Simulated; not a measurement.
# F6GdHf, BLYP: a self-consistent calculation at fixed positions

Program: an electronic-structure code (development build), plane waves with its own PAW datasets. The cell is a known structure type with other elements put in, then strained and with its atoms displaced. It was generated, and needn't be a real material.

## Input

Lengths are in Å, energies in eV and positions fractional. Keys for the starting density, mixing and convergence are left out.

```yaml
crystal:
  lattice:
    - [0.143903, 4.056072, 4.237532]
    - [4.248781, 0.05859, 4.322845]
    - [4.364211, 4.256815, -0.05684]
  atoms:
    - { symbol: F, position: [0.241937, 0.256799, 0.748745] }
    - { symbol: F, position: [0.753796, 0.768977, 0.236854] }
    - { symbol: F, position: [0.74562, 0.236051, 0.24556] }
    - { symbol: F, position: [0.250645, 0.759335, 0.741103] }
    - { symbol: F, position: [0.243127, 0.75478, 0.243927] }
    - { symbol: F, position: [0.757786, 0.243286, 0.764605] }
    - { symbol: Gd, position: [0.495537, 0.50149, 0.505225] }
    - { symbol: Hf, position: [8.1e-05, 0.006548, 0.998267] }
kpoints:
  mp_grid: { grid: [4, 4, 4], shift: [0.0, 0.0, 0.0] }
magnetization:
  spin_polarized: false
scf:
  occupations: { method: fermi_dirac, width: 0.0106 }
  lower_state_search: "off"
hamiltonian:
  pseudopotentials: { kind: paw }
  xc: blyp
basis:
  ecutwfc: 420
```

## Result

- Free energy: -29969.9708 eV per cell, -3746.2463 eV per atom (its zero depends on the PAW datasets)
- Energy extrapolated to zero smearing: -29969.9700 eV per cell
- Valence electrons: 86
- k-points at the start of the run: 36
- Spin: not polarised

Electrons near each atom are the smooth valence density's integral over a sphere (radii in Å: F 0.96, Gd 1.40, Hf 1.40). The spheres may overlap, only waves up to 11 Å⁻¹ are summed, and the values aren't ionic charges.

| Atom | Electrons |
|---|---|
| F 1 | 6.76 |
| F 2 | 6.74 |
| F 3 | 6.76 |
| F 4 | 6.77 |
| F 5 | 6.79 |
| F 6 | 6.80 |
| Gd 7 | 16.25 |
| Hf 8 | 24.29 |

Long-wave Fourier components of the smooth valence density, as its integral over the cell times exp(-iG·r), in electrons:

| h k l | d, Å | Re | Im |
|---|---|---|---|
| 0 0 1 | 5.020 | 8.54 | 0.68 |
| 1 1 1 | 4.930 | 9.81 | -0.42 |
| 0 1 0 | 4.834 | 9.22 | -0.75 |
| 1 0 0 | 4.705 | 8.16 | -0.39 |
| 1 1 0 | 4.307 | 46.5 | 0.63 |
| 0 1 1 | 4.228 | 46.3 | -2.60 |
| 1 0 1 | 4.120 | 45.9 | 1.93 |
| 1 1 2 | 3.047 | 17.3 | -1.27 |
| 1 2 1 | 3.030 | 17.3 | -1.46 |
| 0 1 -1 | 3.029 | 17.2 | 0.08 |
| 1 0 -1 | 3.005 | 17.0 | 1.40 |
| 2 1 1 | 2.928 | 16.7 | 0.85 |
| 1 -1 0 | 2.863 | 16.3 | 2.19 |
| 1 1 -1 | 2.617 | 4.70 | -1.15 |

This state isn't known to be the ground state.
